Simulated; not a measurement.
# O6Ba2Fe2, r2SCAN +U: a self-consistent calculation at fixed positions

Program: an electronic-structure code (development build), plane waves with its own PAW datasets. The cell is a known structure type with other elements put in, at an estimated volume. It was generated, and needn't be a real material.

## Input

Lengths are in Å, energies in eV and positions fractional. Keys for the starting density, mixing and convergence are left out.

```yaml
crystal:
  lattice:
    - [4.11098612, 0.0, 4.11098612]
    - [0.0, 4.11098612, 0.0]
    - [4.11098612, 0.0, -4.11098612]
  atoms:
    - { symbol: O, position: [0.25, 0.5, 0.75], spin: 0.0 }
    - { symbol: O, position: [0.75, 0.5, 0.25], spin: 0.0 }
    - { symbol: O, position: [0.0, 0.0, 0.5], spin: 0.0 }
    - { symbol: O, position: [0.5, 0.0, 0.0], spin: 0.0 }
    - { symbol: O, position: [0.25, 0.5, 0.25], spin: 0.0 }
    - { symbol: O, position: [0.75, 0.5, 0.75], spin: 0.0 }
    - { symbol: Ba, position: [0.0, 0.0, 0.0], spin: 0.0 }
    - { symbol: Ba, position: [0.5, 0.0, 0.5], spin: 0.0 }
    - { symbol: Fe, position: [0.0, 0.5, 0.5], spin: 4.0 }
    - { symbol: Fe, position: [0.5, 0.5, 0.0], spin: 4.0 }
kpoints:
  mp_grid: { grid: [3, 5, 3], shift: [0.5, 0.0, 0.5] }
magnetization:
  spin_polarized: true
scf:
  occupations: { method: fermi_dirac, width: 0.0238 }
hamiltonian:
  pseudopotentials: { kind: paw }
  xc: r2scan
  hubbard:
    projectors: all-electron-ortho-atomic
    sites: [{ species: Fe, l: d, u: 5.71, j: 0.93 }]
basis:
  ecutwfc: 500
```

## Result

- Free energy: -24313.3068 eV per cell, -2431.3307 eV per atom (its zero depends on the PAW datasets)
- Energy extrapolated to zero smearing: -24313.3019 eV per cell
- Valence electrons: 88
- k-points at the start of the run: 9
- Spin: collinear
- Total spin moment of the cell: about 9.9 μB

Electrons near each atom are the smooth valence density's integral over a sphere (radii in Å: O 0.95, Ba 1.40, Fe 1.40). The spheres may overlap, only waves up to 11 Å⁻¹ are summed, and the values aren't ionic charges. The spin moments are the program's own, from other spheres that don't overlap.

| Atom | Electrons | Spin moment, μB |
|---|---|---|
| O 1 | 5.62 | 0.22 |
| O 2 | 5.62 | 0.22 |
| O 3 | 5.62 | 0.20 |
| O 4 | 5.62 | 0.20 |
| O 5 | 5.62 | 0.22 |
| O 6 | 5.62 | 0.22 |
| Ba 7 | 7.36 | 0.00 |
| Ba 8 | 7.36 | 0.00 |
| Fe 9 | 15.43 | 3.98 |
| Fe 10 | 15.43 | 3.98 |

Long-wave Fourier components of the smooth valence density, as its integral over the cell times exp(-iG·r), in electrons:

| h k l | d, Å | Re | Im |
|---|---|---|---|
| 0 1 0 | 4.111 | -25.1 | 0.00 |
| 1 0 1 | 4.111 | -25.1 | 0.00 |
| 1 0 -1 | 4.111 | -25.1 | 0.00 |
| 0 0 2 | 2.907 | 19.3 | 0.00 |
| 1 1 1 | 2.907 | 19.3 | 0.00 |
| 1 1 -1 | 2.907 | 19.3 | 0.00 |
| 1 -1 1 | 2.907 | 19.3 | 0.00 |
| 1 -1 -1 | 2.907 | 19.3 | 0.00 |
| 2 0 0 | 2.907 | 19.3 | 0.00 |
| 0 1 2 | 2.373 | 7.07 | 0.00 |
| 0 1 -2 | 2.373 | 7.07 | 0.00 |
| 2 1 0 | 2.373 | 7.07 | 0.00 |
| 2 -1 0 | 2.373 | 7.07 | 0.00 |
| 0 2 0 | 2.055 | 37.9 | 0.00 |

This state isn't known to be the ground state.
